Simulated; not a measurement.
# F12Ti2Ag2, r2SCAN: a self-consistent calculation at fixed positions

Program: an electronic-structure code (development build), plane waves with its own PAW datasets. The cell is a slab in vacuum. It was generated, and needn't be a real material.

## Input

Lengths are in Å, energies in eV and positions fractional. Keys for the starting density, mixing and convergence are left out.

```yaml
crystal:
  lattice:
    - [5.047423, 0.0, 0.0]
    - [0.327239, 5.698974, 0.0]
    - [0.0, 0.0, 23.56637371]
  atoms:
    - { symbol: F, position: [0.495716, 0.345084, 0.36068341] }
    - { symbol: F, position: [0.986412, 0.729615, 0.52595333] }
    - { symbol: F, position: [0.276321, 0.831301, 0.37987458] }
    - { symbol: F, position: [0.761066, 0.208584, 0.54590287] }
    - { symbol: Ti, position: [0.130971, 0.772648, 0.45252496] }
    - { symbol: Ti, position: [0.608633, 0.176945, 0.61698852] }
    - { symbol: F, position: [0.963874, 0.495388, 0.43346492] }
    - { symbol: F, position: [0.446101, 0.900547, 0.59933843] }
    - { symbol: F, position: [0.306113, 0.057704, 0.47156946] }
    - { symbol: F, position: [0.784365, 0.449342, 0.63842844] }
    - { symbol: F, position: [0.432162, 0.603359, 0.47329303] }
    - { symbol: F, position: [0.903096, 0.9999, 0.63931659] }
    - { symbol: F, position: [0.82571, 0.967637, 0.42963318] }
    - { symbol: F, position: [0.311445, 0.365267, 0.59847259] }
    - { symbol: Ag, position: [0.634877, 0.291623, 0.4548136] }
    - { symbol: Ag, position: [0.114478, 0.675303, 0.61611794] }
kpoints:
  mp_grid: { grid: [4, 3, 1], shift: [0.0, 0.5, 0.0] }
magnetization:
  spin_polarized: false
scf:
  occupations: { method: fermi_dirac }
  lower_state_search: "off"
hamiltonian:
  pseudopotentials: { kind: paw }
  xc: r2scan
efield:
  axis: 3
  dipole_correction: true
  amplitude: -0.108
basis:
  ecutwfc: 500
```

## Result

- Free energy: -29938.0463 eV per cell, -1871.1279 eV per atom (its zero depends on the PAW datasets)
- Energy extrapolated to zero smearing: -29937.8591 eV per cell
- Valence electrons: 146
- k-points at the start of the run: 7
- Spin: not polarised

Electrons near each atom are the smooth valence density's integral over a sphere (radii in Å: F 0.96, Ti 1.40, Ag 1.40). The spheres may overlap, only waves up to 11 Å⁻¹ are summed, and the values aren't ionic charges.

| Atom | Electrons |
|---|---|
| F 1 | 6.42 |
| F 2 | 6.75 |
| F 3 | 6.63 |
| F 4 | 6.70 |
| Ti 5 | 12.07 |
| Ti 6 | 12.12 |
| F 7 | 6.73 |
| F 8 | 6.73 |
| F 9 | 6.71 |
| F 10 | 6.74 |
| F 11 | 6.78 |
| F 12 | 6.77 |
| F 13 | 6.71 |
| F 14 | 6.78 |
| Ag 15 | 17.82 |
| Ag 16 | 18.05 |

Long-wave Fourier components of the smooth valence density, as the integral over the cell of the density times exp(-iG·r), in electrons:

| h k l | d, Å | Re | Im |
|---|---|---|---|
| 0 0 1 | 23.566 | -122 | 15.2 |
| 0 0 2 | 11.783 | 63.6 | -17.1 |
| 0 0 3 | 7.856 | -1.65 | 1.47 |
| 0 0 4 | 5.892 | -35.0 | 24.7 |
| 0 1 0 | 5.699 | -3.58 | 0.15 |
| 0 1 1 | 5.539 | 0.42 | -0.04 |
| 0 1 -1 | 5.539 | 4.89 | -0.24 |
| 0 1 2 | 5.130 | 2.36 | -0.25 |
| 0 1 -2 | 5.130 | -3.55 | -0.20 |
| 1 0 0 | 5.039 | -0.44 | 1.18 |
| 1 0 1 | 4.928 | -2.88 | 7.87 |
| 1 0 -1 | 4.928 | 4.09 | -10.0 |
| 0 0 5 | 4.713 | 36.4 | -47.9 |
| 1 0 2 | 4.633 | 1.78 | -9.47 |

This state isn't known to be the ground state.
